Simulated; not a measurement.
# Se4Ag2Al2, HSE06: a self-consistent calculation at fixed positions

Program: an electronic-structure code (development build), plane waves with its own PAW datasets. The cell is a known structure type with other elements put in, at an estimated volume. It was generated, and needn't be a real material.

## Input

Lengths are in Å, energies in eV and positions fractional. Keys for the starting density, mixing and convergence are left out.

```yaml
crystal:
  lattice:
    - [0.0, 5.694212, 0.0]
    - [5.694212, 0.0, 0.0]
    - [2.847106, 2.847106, -5.536068]
  atoms:
    - { symbol: Se, position: [0.375, 0.385, 0.75] }
    - { symbol: Se, position: [0.615, 0.125, 0.25] }
    - { symbol: Se, position: [0.875, 0.865, 0.75] }
    - { symbol: Se, position: [0.135, 0.625, 0.25] }
    - { symbol: Ag, position: [0.0, 0.0, 0.0] }
    - { symbol: Ag, position: [0.75, 0.25, 0.5] }
    - { symbol: Al, position: [0.5, 0.5, 0.0] }
    - { symbol: Al, position: [0.25, 0.75, 0.5] }
kpoints:
  mp_grid: { grid: [2, 2, 2], shift: [0, 0, 0] }
magnetization:
  spin_polarized: false
scf:
  occupations: { method: fermi_dirac, width: 0.0919 }
hamiltonian:
  pseudopotentials: { kind: paw }
  xc: hse06
total_charge: -1
basis:
  ecutwfc: 420
```

## Result

The hybrid ran on the mesh above. Its free energy and density were then corrected to a 4×4×3 mesh, by adding the change that a PBE run showed between the two meshes.

- Free energy: -38139.4088 eV per cell, -4767.4261 eV per atom (its zero depends on the PAW datasets)
- Valence electrons: 109
- k-points at the start of the run: 4
- Spin: not polarised

Electrons near each atom are the smooth valence density's integral over a sphere (radii in Å: Se 1.40, Ag 1.40, Al 1.40). The spheres may overlap, only waves up to 11 Å⁻¹ are summed, and the values aren't ionic charges.

| Atom | Electrons |
|---|---|
| Se 1 | 15.32 |
| Se 2 | 15.32 |
| Se 3 | 15.32 |
| Se 4 | 15.32 |
| Ag 5 | 18.39 |
| Ag 6 | 18.39 |
| Al 7 | 2.31 |
| Al 8 | 2.31 |

Long-wave Fourier components of the smooth valence density, as its integral over the cell times exp(-iG·r), in electrons:

| h k l | d, Å | Re | Im |
|---|---|---|---|
| 0 1 0 | 5.064 | 13.4 | -13.4 |
| 0 1 1 | 5.064 | 13.4 | 13.4 |
| 1 0 0 | 5.064 | 13.4 | 13.4 |
| 1 0 1 | 5.064 | 13.4 | -13.4 |
| 1 1 0 | 3.256 | 28.0 | 45.8 |
| 1 1 2 | 3.256 | 28.0 | -45.8 |
| 1 -1 1 | 3.256 | 28.0 | 45.8 |
| 1 -1 -1 | 3.256 | 28.0 | -45.8 |
| 0 1 2 | 3.097 | 13.5 | -13.5 |
| 0 1 -1 | 3.097 | 13.5 | 13.5 |
| 1 0 2 | 3.097 | 13.5 | 13.5 |
| 1 0 -1 | 3.097 | 13.5 | -13.5 |
| 0 2 1 | 2.847 | -17.0 | 0.00 |
| 2 0 1 | 2.847 | -17.0 | 0.00 |

This state isn't known to be the ground state.
